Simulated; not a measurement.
# Cu2Al4S8, PBE: a self-consistent calculation at fixed positions

Program: an electronic-structure code (development build), plane waves with its own PAW datasets. The cell is a known structure type with other elements put in, then strained and with its atoms displaced. It was generated, and needn't be a real material.

## Input

Lengths are in Å, energies in eV and positions fractional. Keys for the starting density, mixing and convergence are left out.

```yaml
crystal:
  lattice:
    - [0.003243, 5.0498, 5.055922]
    - [5.059273, -0.001057, 5.060221]
    - [5.062284, 5.05711, -0.004068]
  atoms:
    - { symbol: Cu, position: [0.135885, 0.112794, 0.132951] }
    - { symbol: Cu, position: [0.896613, 0.888686, 0.86197] }
    - { symbol: Al, position: [0.517413, 0.482271, 0.500445] }
    - { symbol: Al, position: [0.013567, 0.492187, 0.504288] }
    - { symbol: Al, position: [0.492065, 0.49175, 0.003717] }
    - { symbol: Al, position: [0.508232, 0.00279, 0.508763] }
    - { symbol: S, position: [0.260413, 0.258193, 0.258175] }
    - { symbol: S, position: [0.260261, 0.736853, 0.734375] }
    - { symbol: S, position: [0.247034, 0.26615, 0.741267] }
    - { symbol: S, position: [0.745694, 0.272167, 0.742735] }
    - { symbol: S, position: [0.728968, 0.246772, 0.255218] }
    - { symbol: S, position: [0.754552, 0.731943, 0.75362] }
    - { symbol: S, position: [0.268053, 0.722429, 0.261982] }
    - { symbol: S, position: [0.74758, 0.740337, 0.28066] }
kpoints:
  mp_grid: { grid: [3, 3, 3], shift: [0.0, 0.0, 0.0] }
magnetization:
  spin_polarized: false
scf:
  occupations: { method: fermi_dirac }
  lower_state_search: "off"
hamiltonian:
  pseudopotentials: { kind: paw }
  xc: pbe
basis:
  ecutwfc: 420
```

## Result

- Free energy: -22627.9011 eV per cell, -1616.2787 eV per atom (its zero depends on the PAW datasets)
- Energy extrapolated to zero smearing: -22627.7812 eV per cell
- Valence electrons: 98
- k-points at the start of the run: 14
- Spin: not polarised

Electrons near each atom are the smooth valence density's integral over a sphere (radii in Å: Cu 1.40, Al 1.40, S 1.32). The spheres may overlap, only waves up to 11 Å⁻¹ are summed, and the values aren't ionic charges.

| Atom | Electrons |
|---|---|
| Cu 1 | 18.63 |
| Cu 2 | 18.72 |
| Al 3 | 2.21 |
| Al 4 | 2.22 |
| Al 5 | 2.16 |
| Al 6 | 2.10 |
| S 7 | 5.44 |
| S 8 | 5.43 |
| S 9 | 5.43 |
| S 10 | 5.47 |
| S 11 | 5.43 |
| S 12 | 5.35 |
| S 13 | 5.42 |
| S 14 | 5.36 |

Long-wave Fourier components of the smooth valence density, as its integral over the cell times exp(-iG·r), in electrons:

| h k l | d, Å | Re | Im |
|---|---|---|---|
| 0 0 1 | 5.846 | 16.7 | 0.53 |
| 0 1 0 | 5.841 | 19.5 | -0.58 |
| 1 1 1 | 5.840 | -17.9 | 1.81 |
| 1 0 0 | 5.835 | 19.9 | -2.54 |
| 1 1 0 | 5.060 | 3.85 | 0.64 |
| 0 1 1 | 5.059 | 0.56 | -1.20 |
| 1 0 1 | 5.054 | -1.08 | 1.29 |
| 0 1 -1 | 3.579 | 31.0 | -0.52 |
| 1 2 1 | 3.578 | -30.8 | 1.98 |
| 1 1 2 | 3.578 | -31.1 | 0.41 |
| 1 0 -1 | 3.578 | 30.8 | -4.64 |
| 1 -1 0 | 3.573 | 31.0 | -2.84 |
| 2 1 1 | 3.573 | -30.5 | 7.06 |
| 1 1 -1 | 3.053 | 23.9 | -2.91 |

This state isn't known to be the ground state.
